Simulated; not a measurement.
# Si4Lu2Pt4, PBE: a self-consistent calculation at fixed positions

Program: an electronic-structure code (development build), plane waves with its own PAW datasets. The cell is strained, with displaced atoms. It was generated, and needn't be a real material.

## Input

Lengths are in Å, energies in eV and positions fractional. Keys for the starting density, mixing and convergence are left out.

```yaml
crystal:
  lattice:
    - [-2.050696, 6.129786, 4.844239]
    - [4.10274, 0.02536, -0.030793]
    - [2.101416, 2.108819, -4.904378]
  atoms:
    - { symbol: Si, position: [0.184296, 0.359958, 0.412112] }
    - { symbol: Si, position: [0.662547, 0.336286, 0.922105] }
    - { symbol: Si, position: [0.289063, 0.612211, 0.048358] }
    - { symbol: Si, position: [0.818946, 0.652962, 0.560196] }
    - { symbol: Lu, position: [0.979934, 0.007904, 0.981963] }
    - { symbol: Lu, position: [0.483117, 0.028396, 0.442918] }
    - { symbol: Pt, position: [0.366592, 0.262919, 0.869858] }
    - { symbol: Pt, position: [0.867283, 0.220139, 0.403345] }
    - { symbol: Pt, position: [0.136435, 0.699489, 0.623977] }
    - { symbol: Pt, position: [0.624522, 0.759025, 0.149949] }
kpoints:
  mp_grid: { grid: [3, 5, 4], shift: [0.0, 0.0, 0.5] }
magnetization:
  spin_polarized: false
scf:
  occupations: { method: fermi_dirac }
  lower_state_search: "off"
hamiltonian:
  pseudopotentials: { kind: paw }
  xc: pbe
basis:
  ecutwfc: 420
```

## Result

- Free energy: -82107.8795 eV per cell, -8210.7879 eV per atom (its zero depends on the PAW datasets)
- Energy extrapolated to zero smearing: -82107.8091 eV per cell
- Valence electrons: 138
- k-points at the start of the run: 30
- Spin: not polarised

Electrons near each atom are the smooth valence density's integral over a sphere (radii in Å: Si 1.40, Lu 1.40, Pt 1.40). The spheres may overlap, only waves up to 11 Å⁻¹ are summed, and the values aren't ionic charges.

| Atom | Electrons |
|---|---|
| Si 1 | 3.97 |
| Si 2 | 3.98 |
| Si 3 | 4.15 |
| Si 4 | 4.35 |
| Lu 5 | 22.83 |
| Lu 6 | 22.87 |
| Pt 7 | 17.44 |
| Pt 8 | 17.42 |
| Pt 9 | 17.46 |
| Pt 10 | 17.39 |

Long-wave Fourier components of the smooth valence density, as its integral over the cell times exp(-iG·r), in electrons:

| h k l | d, Å | Re | Im |
|---|---|---|---|
| 1 0 0 | 7.548 | -0.73 | -0.85 |
| 0 0 1 | 5.138 | -2.55 | -4.30 |
| 1 0 -1 | 4.873 | -16.3 | -9.88 |
| 1 0 1 | 3.814 | 33.0 | 12.4 |
| 1 -1 -1 | 3.801 | 36.8 | -0.99 |
| 2 0 0 | 3.774 | 28.3 | 8.20 |
| 0 1 0 | 3.761 | 31.8 | -5.09 |
| 0 1 1 | 3.639 | 4.37 | -7.44 |
| 1 -1 0 | 3.587 | -0.25 | 5.08 |
| 2 0 -1 | 3.504 | 4.86 | 5.66 |
| 2 -1 -1 | 3.195 | 4.08 | -3.68 |
| 1 1 0 | 3.181 | -0.90 | 8.09 |
| 1 1 1 | 2.924 | -5.34 | 7.83 |
| 2 -1 0 | 2.889 | -5.36 | 14.8 |

This state isn't known to be the ground state.
